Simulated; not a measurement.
# I4Tl2Ag2, a composed functional: a self-consistent calculation at fixed positions

Program: an electronic-structure code (development build), plane waves with its own PAW datasets. The cell is disordered. It was generated, and needn't be a real material.

## Input

Lengths are in Å, energies in eV and positions fractional. Keys for the starting density, mixing and convergence are left out.

```yaml
crystal:
  lattice:
    - [6.479761, 0.551199, -0.091469]
    - [-0.407419, 6.597132, 1.283548]
    - [0.437988, -0.368076, 6.347028]
  atoms:
    - { symbol: I, position: [0.908905, 0.443087, 0.932102] }
    - { symbol: I, position: [0.327847, 0.692982, 0.774] }
    - { symbol: I, position: [0.812201, 0.911781, 0.994552] }
    - { symbol: I, position: [0.71954, 0.488865, 0.408464] }
    - { symbol: Tl, position: [0.309939, 0.185752, 0.76513] }
    - { symbol: Tl, position: [0.232016, 0.600837, 0.291393] }
    - { symbol: Ag, position: [0.685951, 0.967478, 0.493321] }
    - { symbol: Ag, position: [0.150501, 0.111949, 0.284724] }
kpoints:
  mp_grid: { grid: [3, 3, 3], shift: [0.5, 0.0, 0.0] }
magnetization:
  spin_polarized: false
scf:
  occupations: { method: fermi_dirac }
  lower_state_search: "off"
hamiltonian:
  pseudopotentials: { kind: paw }
  xc: { exchange: { rpbe: 0.28, b88: 0.72 }, correlation: lyp }
basis:
  ecutwfc: 420
```

## Result

- Free energy: -68242.1911 eV per cell, -8530.2739 eV per atom (its zero depends on the PAW datasets)
- Energy extrapolated to zero smearing: -68242.1032 eV per cell
- Valence electrons: 132
- k-points at the start of the run: 14
- Spin: not polarised

Electrons near each atom are the smooth valence density's integral over a sphere (radii in Å: I 1.40, Tl 1.40, Ag 1.40). The spheres may overlap, only waves up to 11 Å⁻¹ are summed, and the values aren't ionic charges.

| Atom | Electrons |
|---|---|
| I 1 | 15.05 |
| I 2 | 15.10 |
| I 3 | 15.03 |
| I 4 | 15.06 |
| Tl 5 | 11.17 |
| Tl 6 | 11.19 |
| Ag 7 | 17.77 |
| Ag 8 | 17.84 |

Long-wave Fourier components of the smooth valence density, as its integral over the cell times exp(-iG·r), in electrons:

| h k l | d, Å | Re | Im |
|---|---|---|---|
| 0 1 0 | 6.676 | 3.87 | 4.39 |
| 1 0 0 | 6.495 | 8.90 | 4.07 |
| 0 0 1 | 6.312 | -4.41 | -3.82 |
| 0 1 1 | 4.912 | -12.0 | -1.07 |
| 1 1 0 | 4.688 | -8.46 | -6.95 |
| 1 0 1 | 4.638 | 23.3 | -17.3 |
| 1 -1 0 | 4.624 | 3.01 | 13.7 |
| 1 0 -1 | 4.423 | 16.6 | 9.17 |
| 0 1 -1 | 4.319 | 1.53 | 5.43 |
| 1 1 1 | 4.010 | -10.4 | -2.13 |
| 1 -1 -1 | 3.832 | 3.96 | 15.9 |
| 1 -1 1 | 3.636 | -6.86 | -14.6 |
| 1 1 -1 | 3.558 | 4.84 | 5.47 |
| 0 2 0 | 3.338 | 27.5 | -9.42 |

This state isn't known to be the ground state.
